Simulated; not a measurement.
# SmRh3B2, LDA +U: a self-consistent calculation at fixed positions

Program: an electronic-structure code (development build), plane waves with its own PAW datasets. The cell matches entry 1510815 of the Crystallography Open Database, at 0.961 times its volume per atom.

## Input

Lengths are in Å, energies in eV and positions fractional. Keys for the starting density, mixing and convergence are left out.

```yaml
crystal:
  lattice:
    - [5.36127551, 0.0, 0.0]
    - [-2.68063776, 4.64300472, 0.0]
    - [0.0, 0.0, 3.06795611]
  atoms:
    - { symbol: Sm, position: [0.0, 0.0, 0.0], spin: -5.0 }
    - { symbol: Rh, position: [0.5, 0.0, 0.5], spin: 1.0 }
    - { symbol: Rh, position: [0.5, 0.5, 0.5], spin: 1.0 }
    - { symbol: Rh, position: [0.0, 0.5, 0.5], spin: 1.0 }
    - { symbol: B, position: [0.3333, 0.6667, 0.0] }
    - { symbol: B, position: [0.6666, 0.3333, 0.0] }
kpoints:
  mp_grid: { grid: [4, 4, 6], shift: [0.0, 0.0, 0.0] }
magnetization:
  spin_polarized: true
scf:
  occupations: { method: gaussian, width: 0.0283 }
hamiltonian:
  pseudopotentials: { kind: paw }
  xc: lda
  hubbard:
    projectors: all-electron-ortho-atomic
    sites: [{ species: Sm, l: f, u_eff: 7.44 }]
basis:
  ecutwfc: 420
```

## Result

- Free energy: -27186.3875 eV per cell, -4531.0646 eV per atom (its zero depends on the PAW datasets)
- Energy extrapolated to zero smearing: -27186.3870 eV per cell
- Valence electrons: 73
- k-points at the start of the run: 52 (the crystal's symmetry wasn't imposed)
- Spin: collinear
- Total spin moment of the cell: about -5.2 μB

Electrons near each atom are the smooth valence density's integral over a sphere (radii in Å: Sm 1.40, Rh 1.40, B 1.15). The spheres may overlap, only waves up to 11 Å⁻¹ are summed, and the values aren't ionic charges. The spin moments are the program's own, from other spheres that don't overlap.

| Atom | Electrons | Spin moment, μB |
|---|---|---|
| Sm 1 | 13.77 | -5.13 |
| Rh 2 | 16.77 | 0.00 |
| Rh 3 | 16.77 | 0.02 |
| Rh 4 | 16.77 | 0.02 |
| B 5 | 3.10 | 0.00 |
| B 6 | 3.10 | 0.00 |

Eigenvalues of the Hubbard occupation matrices (spin up; spin down):

- Sm 1 4f: 0.00 0.00 0.00 0.00 0.01 0.01 0.01; 0.02 0.04 1.00 1.00 1.00 1.00 1.00

Long-wave Fourier components of the smooth valence density, as its integral over the cell times exp(-iG·r), in electrons:

| h k l | d, Å | Re | Im |
|---|---|---|---|
| 0 1 0 | 4.643 | -4.08 | 0.00 |
| 1 -1 0 | 4.643 | -4.09 | 0.00 |
| 1 0 0 | 4.643 | -4.09 | 0.00 |
| 0 0 1 | 3.068 | -21.1 | 0.00 |
| 0 1 1 | 2.560 | 15.3 | 0.00 |
| 0 1 -1 | 2.560 | 15.3 | 0.00 |
| 1 -1 1 | 2.560 | 15.3 | 0.00 |
| 1 -1 -1 | 2.560 | 15.3 | 0.00 |
| 1 0 1 | 2.560 | 15.3 | 0.00 |
| 1 0 -1 | 2.560 | 15.3 | 0.00 |
| 0 2 0 | 2.321 | 30.0 | 0.00 |
| 2 -2 0 | 2.321 | 30.0 | 0.00 |
| 2 0 0 | 2.321 | 30.0 | 0.00 |
| 1 -2 1 | 2.019 | 12.8 | 0.00 |

A later search on this cell and these settings reached a lower state, so the state above isn't the ground state. An open f shell has many self-consistent states, and a run often ends in a higher one.
